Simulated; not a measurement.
# Au4Pb4Cd4, r2SCAN with spin-orbit coupling: a self-consistent calculation at fixed positions

Program: an electronic-structure code (development build), plane waves with its own PAW datasets. The cell is a known structure type with other elements put in, then strained and with its atoms displaced. It was generated, and needn't be a real material.

## Input

Lengths are in Å, energies in eV and positions fractional. Keys for the starting density, mixing and convergence are left out.

```yaml
crystal:
  lattice:
    - [7.895734, 0.027752, 0.003]
    - [0.016394, 4.646901, -0.018053]
    - [0.003512, -0.035784, 9.251258]
  atoms:
    - { symbol: Au, position: [0.294018, 0.27126, 0.360854] }
    - { symbol: Au, position: [0.270679, 0.74661, 0.847275] }
    - { symbol: Au, position: [0.743815, 0.330027, 0.14764] }
    - { symbol: Au, position: [0.752812, 0.729191, 0.601736] }
    - { symbol: Pb, position: [0.034373, 0.233046, 0.669158] }
    - { symbol: Pb, position: [0.458987, 0.758829, 0.177478] }
    - { symbol: Pb, position: [0.531117, 0.28791, 0.804942] }
    - { symbol: Pb, position: [0.939475, 0.745727, 0.317799] }
    - { symbol: Cd, position: [0.173469, 0.161067, 0.032423] }
    - { symbol: Cd, position: [0.334545, 0.778359, 0.590513] }
    - { symbol: Cd, position: [0.639806, 0.280583, 0.437688] }
    - { symbol: Cd, position: [0.830079, 0.803587, 0.937926] }
kpoints:
  mp_grid: { grid: [3, 4, 2], shift: [0.0, 0.5, 0.5] }
magnetization:
  noncollinear: true
  spin_orbit: true
scf:
  occupations: { method: fermi_dirac }
hamiltonian:
  pseudopotentials: { kind: paw_fr }
  xc: r2scan
basis:
  ecutwfc: 500
```

## Result

- Free energy: -133143.0934 eV per cell, -11095.2578 eV per atom (its zero depends on the PAW datasets)
- Energy extrapolated to zero smearing: -133143.0079 eV per cell
- Valence electrons: 212
- k-points at the start of the run: 12
- Spin: spinor wavefunctions, with every site's spin moment under 0.01 μB

Electrons near each atom are the smooth valence density's integral over a sphere (radii in Å: Au 1.40, Pb 1.40, Cd 1.40). The spheres may overlap, only waves up to 11 Å⁻¹ are summed, and the values aren't ionic charges.

| Atom | Electrons |
|---|---|
| Au 1 | 17.72 |
| Au 2 | 17.90 |
| Au 3 | 17.76 |
| Au 4 | 17.76 |
| Pb 5 | 11.90 |
| Pb 6 | 11.92 |
| Pb 7 | 11.93 |
| Pb 8 | 11.92 |
| Cd 9 | 18.62 |
| Cd 10 | 18.75 |
| Cd 11 | 18.68 |
| Cd 12 | 18.55 |

Long-wave Fourier components of the smooth valence density, as its integral over the cell times exp(-iG·r), in electrons:

| h k l | d, Å | Re | Im |
|---|---|---|---|
| 0 0 1 | 9.251 | -3.83 | 3.71 |
| 1 0 0 | 7.896 | -11.8 | 0.08 |
| 1 0 1 | 6.008 | 26.7 | -1.50 |
| 1 0 -1 | 6.003 | 6.07 | -7.42 |
| 0 1 0 | 4.647 | 1.22 | 3.87 |
| 0 0 2 | 4.625 | 11.2 | -0.75 |
| 0 1 -1 | 4.165 | 41.0 | -5.16 |
| 0 1 1 | 4.139 | -18.8 | 9.29 |
| 1 1 0 | 4.017 | 8.09 | -9.86 |
| 1 0 2 | 3.993 | 16.2 | 3.46 |
| 1 -1 0 | 3.992 | 12.1 | -20.4 |
| 1 0 -2 | 3.990 | -5.69 | 8.77 |
| 2 0 0 | 3.948 | -49.8 | 12.8 |
| 1 1 -1 | 3.693 | -2.96 | -13.8 |

This state isn't known to be the ground state.
